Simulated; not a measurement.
# Be2CeSi2, HSE06: a self-consistent calculation at fixed positions

Program: an electronic-structure code (development build), plane waves with its own PAW datasets. The cell is a known structure type with other elements put in, then strained and with its atoms displaced. It was generated, and needn't be a real material.

## Input

Lengths are in Å, energies in eV and positions fractional. Keys for the starting density, mixing and convergence are left out.

```yaml
crystal:
  lattice:
    - [0.010196, 4.064718, 0.06487]
    - [4.008466, 0.010196, 0.020141]
    - [1.985427, 1.960468, -4.743174]
  atoms:
    - { symbol: Be, position: [0.784117, 0.310405, 0.501716] }
    - { symbol: Be, position: [0.235206, 0.752396, 0.471837] }
    - { symbol: Ce, position: [0.058618, 0.960642, 0.982223] }
    - { symbol: Si, position: [0.417445, 0.418749, 0.240644] }
    - { symbol: Si, position: [0.602207, 0.607686, 0.770554] }
kpoints:
  mp_grid: { grid: [3, 3, 2], shift: [0, 0, 0] }
magnetization:
  spin_polarized: false
scf:
  occupations: { method: gaussian, width: 0.1883 }
hamiltonian:
  pseudopotentials: { kind: paw }
  xc: hse06
basis:
  ecutwfc: 420
```

## Result

The hybrid ran on the mesh above. Its free energy and density were then corrected to a 5×5×4 mesh, by adding the change that a PBE run showed between the two meshes.

- Free energy: -8037.6676 eV per cell, -1607.5335 eV per atom (its zero depends on the PAW datasets)
- Valence electrons: 24
- k-points at the start of the run: 10
- Spin: not polarised

Electrons near each atom are the smooth valence density's integral over a sphere (radii in Å: Be 1.31, Ce 1.40, Si 1.40). The spheres may overlap, only waves up to 11 Å⁻¹ are summed, and the values aren't ionic charges.

| Atom | Electrons |
|---|---|
| Be 1 | 2.00 |
| Be 2 | 2.00 |
| Ce 3 | 9.37 |
| Si 4 | 3.70 |
| Si 5 | 3.66 |

Long-wave Fourier components of the smooth valence density, as its integral over the cell times exp(-iG·r), in electrons:

| h k l | d, Å | Re | Im |
|---|---|---|---|
| 0 0 1 | 4.784 | 5.89 | 0.67 |
| 1 0 0 | 3.784 | 3.04 | -2.13 |
| 0 1 0 | 3.710 | 2.66 | 1.90 |
| 1 0 1 | 3.697 | 3.23 | -1.40 |
| 0 1 1 | 3.684 | 4.02 | 2.42 |
| 1 1 1 | 2.860 | 4.87 | -0.19 |
| 1 -1 0 | 2.847 | 4.00 | -2.48 |
| 1 0 -1 | 2.549 | 3.33 | -1.46 |
| 0 1 -1 | 2.508 | 3.55 | 0.38 |
| 1 1 0 | 2.488 | 3.87 | -0.56 |
| 0 1 2 | 2.484 | 3.11 | 1.23 |
| 1 0 2 | 2.471 | 3.82 | -0.49 |
| 1 -1 -1 | 2.463 | 2.77 | -1.83 |
| 1 -1 1 | 2.430 | 2.99 | -1.18 |

This state isn't known to be the ground state.
